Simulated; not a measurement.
# Se4Tl2Fe2, r2SCAN: a self-consistent calculation at fixed positions

Program: an electronic-structure code (development build), plane waves with its own PAW datasets. The cell is strained, with displaced atoms. It was generated, and needn't be a real material.

## Input

Lengths are in Å, energies in eV and positions fractional. Keys for the starting density, mixing and convergence are left out.

```yaml
crystal:
  lattice:
    - [-0.063282, 5.411132, 0.181473]
    - [5.988542, -2.774571, 0.115231]
    - [3.123974, -0.245895, -6.384415]
  atoms:
    - { symbol: Se, position: [0.558972, 0.062819, 0.710753] }
    - { symbol: Se, position: [0.43263, 0.891453, 0.325093] }
    - { symbol: Tl, position: [0.186567, 0.344388, 0.345856] }
    - { symbol: Tl, position: [0.827678, 0.643639, 0.637621] }
    - { symbol: Fe, position: [0.258891, 0.011758, 0.993501] }
    - { symbol: Fe, position: [0.77486, 0.013908, 0.007962] }
    - { symbol: Se, position: [0.151115, 0.381986, 0.898082] }
    - { symbol: Se, position: [0.835171, 0.650911, 0.092405] }
kpoints:
  mp_grid: { grid: [4, 4, 3], shift: [0.0, 0.0, 0.0] }
magnetization:
  spin_polarized: false
scf:
  occupations: { method: fermi_dirac }
  lower_state_search: "off"
hamiltonian:
  pseudopotentials: { kind: paw }
  xc: r2scan
basis:
  ecutwfc: 500
```

## Result

- Free energy: -53801.3004 eV per cell, -6725.1626 eV per atom (its zero depends on the PAW datasets)
- Energy extrapolated to zero smearing: -53801.1601 eV per cell
- Valence electrons: 122
- k-points at the start of the run: 26
- Spin: not polarised

Electrons near each atom are the smooth valence density's integral over a sphere (radii in Å: Se 1.40, Tl 1.40, Fe 1.40). The spheres may overlap, only waves up to 11 Å⁻¹ are summed, and the values aren't ionic charges.

| Atom | Electrons |
|---|---|
| Se 1 | 14.98 |
| Se 2 | 14.90 |
| Tl 3 | 11.14 |
| Tl 4 | 11.14 |
| Fe 5 | 15.55 |
| Fe 6 | 15.76 |
| Se 7 | 15.03 |
| Se 8 | 15.00 |

Long-wave Fourier components of the smooth valence density, as the integral over the cell of the density times exp(-iG·r), in electrons:

| h k l | d, Å | Re | Im |
|---|---|---|---|
| 0 0 1 | 6.478 | 29.6 | 1.02 |
| 0 1 0 | 5.441 | 21.4 | 2.63 |
| 0 1 1 | 5.387 | 24.2 | -2.55 |
| 1 0 0 | 4.852 | -0.38 | -0.53 |
| 1 -1 0 | 4.825 | -9.06 | 3.39 |
| 1 -1 -1 | 4.410 | 7.42 | 4.78 |
| 1 0 1 | 4.133 | 7.67 | 1.44 |
| 1 0 -1 | 3.674 | 23.5 | 1.56 |
| 0 1 -1 | 3.519 | -0.33 | -3.72 |
| 1 -1 1 | 3.489 | 11.8 | -4.23 |
| 0 1 2 | 3.475 | 26.9 | 1.35 |
| 0 0 2 | 3.239 | 10.9 | 3.77 |
| 1 -2 -1 | 3.222 | -18.9 | -5.65 |
| 1 1 1 | 3.124 | -19.0 | -0.07 |

This state isn't known to be the ground state. Spin polarisation was switched off, and a magnetic state may lie much lower.
